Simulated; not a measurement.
# B2Zn2Na4Au4Lu2, a composed functional: a self-consistent calculation at fixed positions

Program: an electronic-structure code (development build), plane waves with its own PAW datasets. The cell is a stack of two films. It was generated, and needn't be a real material.

## Input

Lengths are in Å, energies in eV and positions fractional. Keys for the starting density, mixing and convergence are left out.

```yaml
crystal:
  lattice:
    - [8.483526, -0.044154, -0.091643]
    - [0.028223, -5.308121, -0.011191]
    - [-0.080138, 0.01531, 7.431207]
  atoms:
    - { symbol: B, position: [0.743879, 0.31136, 0.293948] }
    - { symbol: B, position: [0.239106, 0.81646, 0.325436] }
    - { symbol: Zn, position: [0.245577, 0.55479, 0.062324] }
    - { symbol: Zn, position: [0.240179, 0.072342, 0.077379] }
    - { symbol: Na, position: [0.412868, 0.31353, 0.411339] }
    - { symbol: Na, position: [0.568618, 0.805805, 0.204613] }
    - { symbol: Na, position: [0.916496, 0.814125, 0.210245] }
    - { symbol: Na, position: [0.07669, 0.322843, 0.41299] }
    - { symbol: Au, position: [0.673956, 0.487124, 0.632804] }
    - { symbol: Au, position: [0.671839, 0.995683, 0.647676] }
    - { symbol: Au, position: [0.303925, 0.751223, 0.823961] }
    - { symbol: Au, position: [0.047436, 0.258302, 0.833547] }
    - { symbol: Lu, position: [0.95114, 0.754174, 0.822137] }
    - { symbol: Lu, position: [0.397471, 0.247556, 0.83126] }
kpoints:
  mp_grid: { grid: [2, 4, 3], shift: [0.0, 0.5, 0.5] }
magnetization:
  spin_polarized: false
scf:
  occupations: { method: fermi_dirac }
  lower_state_search: "off"
hamiltonian:
  pseudopotentials: { kind: paw }
  xc: { exchange: r2scan, correlation: pbesol }
basis:
  ecutwfc: 500
```

## Result

- Free energy: -95150.5385 eV per cell, -6796.4670 eV per atom (its zero depends on the PAW datasets)
- Energy extrapolated to zero smearing: -95150.4160 eV per cell
- Valence electrons: 192
- k-points at the start of the run: 12
- Spin: not polarised

Electrons near each atom are the smooth valence density's integral over a sphere (radii in Å: B 1.15, Zn 1.40, Na 1.40, Au 1.40, Lu 1.40). The spheres may overlap, only waves up to 11 Å⁻¹ are summed, and the values aren't ionic charges.

| Atom | Electrons |
|---|---|
| B 1 | 2.03 |
| B 2 | 2.24 |
| Zn 3 | 11.89 |
| Zn 4 | 11.57 |
| Na 5 | 8.31 |
| Na 6 | 8.23 |
| Na 7 | 8.29 |
| Na 8 | 8.24 |
| Au 9 | 17.85 |
| Au 10 | 17.85 |
| Au 11 | 18.17 |
| Au 12 | 17.94 |
| Lu 13 | 22.77 |
| Lu 14 | 22.97 |

Long-wave Fourier components of the smooth valence density, as its integral over the cell times exp(-iG·r), in electrons:

| h k l | d, Å | Re | Im |
|---|---|---|---|
| 1 0 0 | 8.482 | -0.90 | -20.8 |
| 0 0 1 | 7.430 | 24.2 | 59.2 |
| 1 0 -1 | 5.649 | 20.8 | -41.8 |
| 1 0 1 | 5.530 | 11.0 | -41.4 |
| 0 1 0 | 5.308 | -0.90 | -1.72 |
| 1 1 0 | 4.521 | -18.8 | 20.6 |
| 1 -1 0 | 4.478 | 17.6 | -11.6 |
| 0 1 -1 | 4.327 | 1.85 | 14.3 |
| 0 1 1 | 4.311 | 11.9 | 11.2 |
| 2 0 0 | 4.241 | -1.56 | 6.56 |
| 1 1 -1 | 3.888 | 10.5 | 7.36 |
| 1 -1 -1 | 3.849 | -13.1 | -4.23 |
| 1 1 1 | 3.837 | -16.4 | 5.71 |
| 1 -1 1 | 3.822 | 18.7 | -7.27 |

This state isn't known to be the ground state.
